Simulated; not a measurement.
# BiCrF6Cs2, a composed functional: a self-consistent calculation at fixed positions

Program: an electronic-structure code (development build), plane waves with its own PAW datasets. The cell is a known structure type with other elements put in, then strained and with its atoms displaced. It was generated, and needn't be a real material.

## Input

Lengths are in Å, energies in eV and positions fractional. Keys for the starting density, mixing and convergence are left out.

```yaml
crystal:
  lattice:
    - [0.111325, 4.49454, 4.661362]
    - [4.673174, 0.110314, 4.662374]
    - [4.648524, 4.470901, 0.134965]
  atoms:
    - { symbol: Bi, position: [0.015559, 0.020031, 0.955488] }
    - { symbol: Cr, position: [0.507039, 0.483603, 0.497284] }
    - { symbol: F, position: [0.754518, 0.231568, 0.238899] }
    - { symbol: F, position: [0.240032, 0.736548, 0.248577] }
    - { symbol: F, position: [0.225926, 0.770166, 0.758246] }
    - { symbol: F, position: [0.751634, 0.227368, 0.763457] }
    - { symbol: F, position: [0.224429, 0.250915, 0.771094] }
    - { symbol: F, position: [0.767479, 0.74386, 0.217296] }
    - { symbol: Cs, position: [0.265496, 0.261086, 0.242242] }
    - { symbol: Cs, position: [0.748553, 0.73098, 0.769342] }
kpoints:
  mp_grid: { grid: [4, 4, 4], shift: [0.5, 0.5, 0.0] }
magnetization:
  spin_polarized: false
scf:
  occupations: { method: cold, width: 0.1636 }
  lower_state_search: "off"
hamiltonian:
  pseudopotentials: { kind: paw }
  xc: { exchange: r2scan, correlation: pbe }
basis:
  ecutwfc: 500
```

## Result

- Free energy: -32023.7872 eV per cell, -3202.3787 eV per atom (its zero depends on the PAW datasets)
- Energy extrapolated to zero smearing: -32023.7791 eV per cell
- Valence electrons: 89
- k-points at the start of the run: 32
- Spin: not polarised

Electrons near each atom are the smooth valence density's integral over a sphere (radii in Å: Bi 1.40, Cr 1.40, F 0.96, Cs 1.40). The spheres may overlap, only waves up to 11 Å⁻¹ are summed, and the values aren't ionic charges.

| Atom | Electrons |
|---|---|
| Bi 1 | 12.90 |
| Cr 2 | 12.85 |
| F 3 | 6.74 |
| F 4 | 6.74 |
| F 5 | 6.77 |
| F 6 | 6.79 |
| F 7 | 6.79 |
| F 8 | 6.72 |
| Cs 9 | 6.71 |
| Cs 10 | 6.71 |

Long-wave Fourier components of the smooth valence density, as its integral over the cell times exp(-iG·r), in electrons:

| h k l | d, Å | Re | Im |
|---|---|---|---|
| 1 1 1 | 5.379 | 1.52 | -0.24 |
| 1 0 0 | 5.210 | 2.25 | -0.36 |
| 0 1 0 | 5.205 | -0.01 | -2.56 |
| 0 0 1 | 5.173 | 3.68 | 2.77 |
| 0 1 1 | 4.603 | 24.1 | 4.74 |
| 1 1 0 | 4.591 | 24.1 | 0.51 |
| 1 0 1 | 4.426 | 24.2 | 4.24 |
| 1 2 1 | 3.299 | 13.9 | 1.69 |
| 2 1 1 | 3.234 | 13.8 | -1.93 |
| 1 1 2 | 3.220 | 13.0 | 2.74 |
| 1 0 -1 | 3.204 | 13.5 | -3.44 |
| 1 -1 0 | 3.161 | 13.4 | -1.34 |
| 0 1 -1 | 3.141 | 12.6 | -3.61 |
| 2 2 1 | 2.810 | -1.49 | -2.21 |

This state isn't known to be the ground state.
